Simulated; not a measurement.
# BaGaO6C2, revPBE0: a self-consistent calculation at fixed positions

Program: an electronic-structure code (development build), plane waves with its own PAW datasets. The cell is a known structure type with other elements put in, at an estimated volume. It was generated, and needn't be a real material.

## Input

Lengths are in Å, energies in eV and positions fractional. Keys for the starting density, mixing and convergence are left out.

```yaml
crystal:
  lattice:
    - [2.524098, 4.371859, 0.0]
    - [-2.524098, 4.371859, 0.0]
    - [0.0, -2.914573, 5.6362]
  atoms:
    - { symbol: Ba, position: [0.5, 0.5, 0.5] }
    - { symbol: Ga, position: [0.0, 0.0, 0.0] }
    - { symbol: O, position: [0.11148, 0.1115, 0.77322] }
    - { symbol: O, position: [0.55024, 0.11148, 0.77322] }
    - { symbol: O, position: [0.1115, 0.55024, 0.77322] }
    - { symbol: O, position: [0.44976, 0.8885, 0.22678] }
    - { symbol: O, position: [0.8885, 0.88852, 0.22678] }
    - { symbol: O, position: [0.88852, 0.44976, 0.22678] }
    - { symbol: C, position: [0.26077, 0.26077, 0.78231] }
    - { symbol: C, position: [0.73923, 0.73923, 0.21769] }
kpoints:
  mp_grid: { grid: [3, 3, 2], shift: [0, 0, 0] }
magnetization:
  spin_polarized: false
scf:
  occupations: { method: fermi_dirac, width: 0.0251 }
hamiltonian:
  pseudopotentials: { kind: paw }
  xc: revpbe0
basis:
  ecutwfc: 420
```

## Result

The hybrid ran on the mesh above. Its free energy and density were then corrected to a 4×4×3 mesh, by adding the change that a revPBE run showed between the two meshes.

- Free energy: -13659.5950 eV per cell, -1365.9595 eV per atom (its zero depends on the PAW datasets)
- Valence electrons: 67
- k-points at the start of the run: 8
- Spin: not polarised

Electrons near each atom are the smooth valence density's integral over a sphere (radii in Å: Ba 1.40, Ga 1.40, O 0.95, C 1.06). The spheres may overlap, only waves up to 11 Å⁻¹ are summed, and the values aren't ionic charges.

| Atom | Electrons |
|---|---|
| Ba 1 | 7.28 |
| Ga 2 | 12.25 |
| O 3 | 6.03 |
| O 4 | 6.03 |
| O 5 | 6.03 |
| O 6 | 6.03 |
| O 7 | 6.03 |
| O 8 | 6.03 |
| C 9 | 6.05 |
| C 10 | 6.05 |

Long-wave Fourier components of the smooth valence density, as its integral over the cell times exp(-iG·r), in electrons:

| h k l | d, Å | Re | Im |
|---|---|---|---|
| 0 0 1 | 5.636 | 10.5 | 0.00 |
| 1 0 0 | 4.233 | 10.7 | 0.00 |
| 0 1 0 | 4.233 | 10.7 | 0.00 |
| 1 1 -1 | 4.233 | 10.7 | 0.00 |
| 1 0 -1 | 3.883 | 1.05 | 0.00 |
| 0 1 -1 | 3.883 | 1.05 | 0.00 |
| 1 1 0 | 3.883 | 1.05 | 0.00 |
| 0 1 1 | 3.039 | 26.1 | 0.00 |
| 1 0 1 | 3.039 | 26.1 | 0.00 |
| 1 1 -2 | 3.039 | 26.1 | 0.00 |
| 0 0 2 | 2.818 | -16.6 | 0.00 |
| 1 0 -2 | 2.675 | -2.28 | 0.00 |
| 1 1 1 | 2.675 | -2.28 | 0.00 |
| 0 1 -2 | 2.675 | -2.28 | 0.00 |

This state isn't known to be the ground state.
